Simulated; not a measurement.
# Mn2O6Y2, PBEsol +U: a self-consistent calculation at fixed positions

Program: an electronic-structure code (development build), plane waves with its own PAW datasets. The cell is a known structure type with other elements put in, at an estimated volume. It was generated, and needn't be a real material.

## Input

Lengths are in Å, energies in eV and positions fractional. Keys for the starting density, mixing and convergence are left out.

```yaml
crystal:
  lattice:
    - [0.0, 4.04586748, 4.04586748]
    - [4.04586748, 0.0, 4.04586748]
    - [4.04586748, 4.04586748, 0.0]
  atoms:
    - { symbol: Mn, position: [0.0, 0.0, 0.0], spin: 4.0 }
    - { symbol: Mn, position: [0.5, 0.5, 0.5], spin: 4.0 }
    - { symbol: O, position: [0.75, 0.25, 0.25] }
    - { symbol: O, position: [0.25, 0.75, 0.75] }
    - { symbol: O, position: [0.25, 0.75, 0.25] }
    - { symbol: O, position: [0.75, 0.25, 0.75] }
    - { symbol: O, position: [0.25, 0.25, 0.75] }
    - { symbol: O, position: [0.75, 0.75, 0.25] }
    - { symbol: "Y", position: [0.25, 0.25, 0.25] }
    - { symbol: "Y", position: [0.75, 0.75, 0.75] }
kpoints:
  mp_grid: { grid: [4, 4, 4], shift: [0.0, 0.0, 0.0] }
magnetization:
  spin_polarized: true
scf:
  occupations: { method: fermi_dirac, width: 0.0101 }
hamiltonian:
  pseudopotentials: { kind: paw }
  xc: pbesol
  hubbard:
    projectors: all-electron-ortho-atomic
    sites: [{ species: Mn, l: d, u_eff: 5.69 }]
basis:
  ecutwfc: 420
```

## Result

- Free energy: -18694.7447 eV per cell, -1869.4745 eV per atom (its zero depends on the PAW datasets)
- Energy extrapolated to zero smearing: -18694.7429 eV per cell
- Valence electrons: 88
- k-points at the start of the run: 8
- Spin: collinear
- Total spin moment of the cell: about 8.0 μB

Electrons near each atom are the smooth valence density's integral over a sphere (radii in Å: Mn 1.40, O 0.95, Y 1.40). The spheres may overlap, only waves up to 11 Å⁻¹ are summed, and the values aren't ionic charges. The spin moments are the program's own, from other spheres that don't overlap.

| Atom | Electrons | Spin moment, μB |
|---|---|---|
| Mn 1 | 14.84 | 3.69 |
| Mn 2 | 14.84 | 3.69 |
| O 3 | 5.60 | -0.09 |
| O 4 | 5.60 | -0.09 |
| O 5 | 5.60 | -0.09 |
| O 6 | 5.60 | -0.09 |
| O 7 | 5.60 | -0.09 |
| O 8 | 5.60 | -0.09 |
| Y 9 | 8.46 | 0.02 |
| Y 10 | 8.46 | 0.02 |

Long-wave Fourier components of the smooth valence density, as the integral over the cell of the density times exp(-iG·r), in electrons:

| h k l | d, Å | Re | Im |
|---|---|---|---|
| 0 1 1 | 4.046 | 20.5 | 0.00 |
| 1 0 1 | 4.046 | 20.5 | 0.00 |
| 1 1 0 | 4.046 | 20.5 | 0.00 |
| 0 1 -1 | 2.861 | 20.9 | 0.00 |
| 1 0 -1 | 2.861 | 20.9 | 0.00 |
| 1 1 2 | 2.861 | 20.9 | 0.00 |
| 1 2 1 | 2.861 | 20.9 | 0.00 |
| 1 -1 0 | 2.861 | 20.9 | 0.00 |
| 2 1 1 | 2.861 | 20.9 | 0.00 |
| 0 0 2 | 2.336 | -12.0 | 0.00 |
| 0 2 0 | 2.336 | -12.0 | 0.00 |
| 2 0 0 | 2.336 | -12.0 | 0.00 |
| 2 2 2 | 2.336 | -12.0 | 0.00 |
| 0 2 2 | 2.023 | 39.1 | 0.00 |

This state isn't known to be the ground state.
